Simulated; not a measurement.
# Si4Sr4F24, r2SCAN: a self-consistent calculation at fixed positions

Program: an electronic-structure code (development build), plane waves with its own PAW datasets. The cell is disordered. It was generated, and needn't be a real material.

## Input

Lengths are in Å, energies in eV and positions fractional. Keys for the starting density, mixing and convergence are left out.

```yaml
crystal:
  lattice:
    - [8.00646, 1.725459, 0.853164]
    - [0.212014, 8.197631, -1.386278]
    - [-0.203141, -0.474028, 6.803164]
  atoms:
    - { symbol: Si, position: [0.436859, 0.17761, 0.839854] }
    - { symbol: Si, position: [0.447773, 0.64857, 0.641721] }
    - { symbol: Si, position: [0.750398, 0.980957, 0.709574] }
    - { symbol: Si, position: [0.864153, 0.814191, 0.976318] }
    - { symbol: Sr, position: [0.270977, 0.344517, 0.301263] }
    - { symbol: Sr, position: [0.168793, 0.016785, 0.576885] }
    - { symbol: Sr, position: [0.64776, 0.520733, 0.184593] }
    - { symbol: Sr, position: [0.864533, 0.457397, 0.655928] }
    - { symbol: F, position: [0.177822, 0.674027, 0.598065] }
    - { symbol: F, position: [0.957119, 0.560347, 0.303281] }
    - { symbol: F, position: [0.517286, 0.894331, 0.775044] }
    - { symbol: F, position: [0.512313, 0.200482, 0.531699] }
    - { symbol: F, position: [0.304819, 0.611847, 0.91698] }
    - { symbol: F, position: [0.203495, 0.814503, 0.862274] }
    - { symbol: F, position: [0.605336, 0.759865, 0.941103] }
    - { symbol: F, position: [0.978484, 0.883512, 0.265748] }
    - { symbol: F, position: [0.369891, 0.961337, 0.141028] }
    - { symbol: F, position: [0.153277, 0.935764, 0.131416] }
    - { symbol: F, position: [0.649814, 0.132439, 0.027587] }
    - { symbol: F, position: [0.759097, 0.994638, 0.276801] }
    - { symbol: F, position: [0.67704, 0.247645, 0.376179] }
    - { symbol: F, position: [0.93664, 0.228037, 0.959108] }
    - { symbol: F, position: [0.82281, 0.778524, 0.371977] }
    - { symbol: F, position: [0.666978, 0.749528, 0.56055] }
    - { symbol: F, position: [0.544537, 0.056217, 0.22329] }
    - { symbol: F, position: [0.096916, 0.701585, 0.343968] }
    - { symbol: F, position: [0.675981, 0.261279, 0.820913] }
    - { symbol: F, position: [0.954394, 0.750388, 0.578785] }
    - { symbol: F, position: [0.318061, 0.681984, 0.344743] }
    - { symbol: F, position: [0.567223, 0.96516, 0.446797] }
    - { symbol: F, position: [0.50964, 0.445214, 0.807721] }
    - { symbol: F, position: [0.833728, 0.119694, 0.494392] }
kpoints:
  mp_grid: { grid: [3, 3, 3], shift: [0.5, 0.5, 0.0] }
magnetization:
  spin_polarized: false
scf:
  occupations: { method: fermi_dirac }
  lower_state_search: "off"
hamiltonian:
  pseudopotentials: { kind: paw }
  xc: r2scan
basis:
  ecutwfc: 500
```

## Result

- Free energy: -36164.5848 eV per cell, -1130.1433 eV per atom (its zero depends on the PAW datasets)
- Energy extrapolated to zero smearing: -36164.2808 eV per cell
- Valence electrons: 224
- k-points at the start of the run: 14
- Spin: not polarised

Electrons near each atom are the smooth valence density's integral over a sphere (radii in Å: Si 1.40, Sr 1.40, F 0.96). The spheres may overlap, only waves up to 11 Å⁻¹ are summed, and the values aren't ionic charges.

| Atom | Electrons |
|---|---|
| Si 1 | 2.73 |
| Si 2 | 2.67 |
| Si 3 | 2.82 |
| Si 4 | 2.60 |
| Sr 5 | 7.87 |
| Sr 6 | 7.85 |
| Sr 7 | 7.88 |
| Sr 8 | 7.88 |
| F 9 | 6.67 |
| F 10 | 6.68 |
| F 11 | 6.71 |
| F 12 | 6.64 |
| F 13 | 6.59 |
| F 14 | 6.61 |
| F 15 | 6.67 |
| F 16 | 6.59 |
| F 17 | 6.53 |
| F 18 | 6.54 |
| F 19 | 6.65 |
| F 20 | 6.59 |
| F 21 | 6.66 |
| F 22 | 6.63 |
| F 23 | 6.63 |
| F 24 | 6.73 |
| F 25 | 6.55 |
| F 26 | 6.60 |
| F 27 | 6.70 |
| F 28 | 6.70 |
| F 29 | 6.66 |
| F 30 | 6.62 |
| F 31 | 6.66 |
| F 32 | 6.69 |

Long-wave Fourier components of the smooth valence density, as its integral over the cell times exp(-iG·r), in electrons:

| h k l | d, Å | Re | Im |
|---|---|---|---|
| 1 0 0 | 7.989 | -14.7 | 21.3 |
| 0 1 0 | 7.856 | 24.6 | 26.6 |
| 0 0 1 | 6.586 | -20.9 | -14.9 |
| 1 1 0 | 6.405 | 15.1 | 27.3 |
| 0 1 -1 | 5.831 | -2.89 | 3.33 |
| 1 0 1 | 5.399 | -14.0 | -20.1 |
| 1 -1 0 | 5.040 | -30.6 | -10.8 |
| 1 1 -1 | 4.879 | -4.93 | -34.7 |
| 1 0 -1 | 4.815 | -15.1 | 2.31 |
| 1 -1 1 | 4.557 | -6.48 | 6.34 |
| 0 1 1 | 4.513 | 3.29 | -22.8 |
| 1 1 1 | 4.349 | 33.4 | -11.8 |
| 2 0 0 | 3.995 | -4.55 | -18.3 |
| 2 1 0 | 3.957 | 5.92 | -16.5 |

This state isn't known to be the ground state.
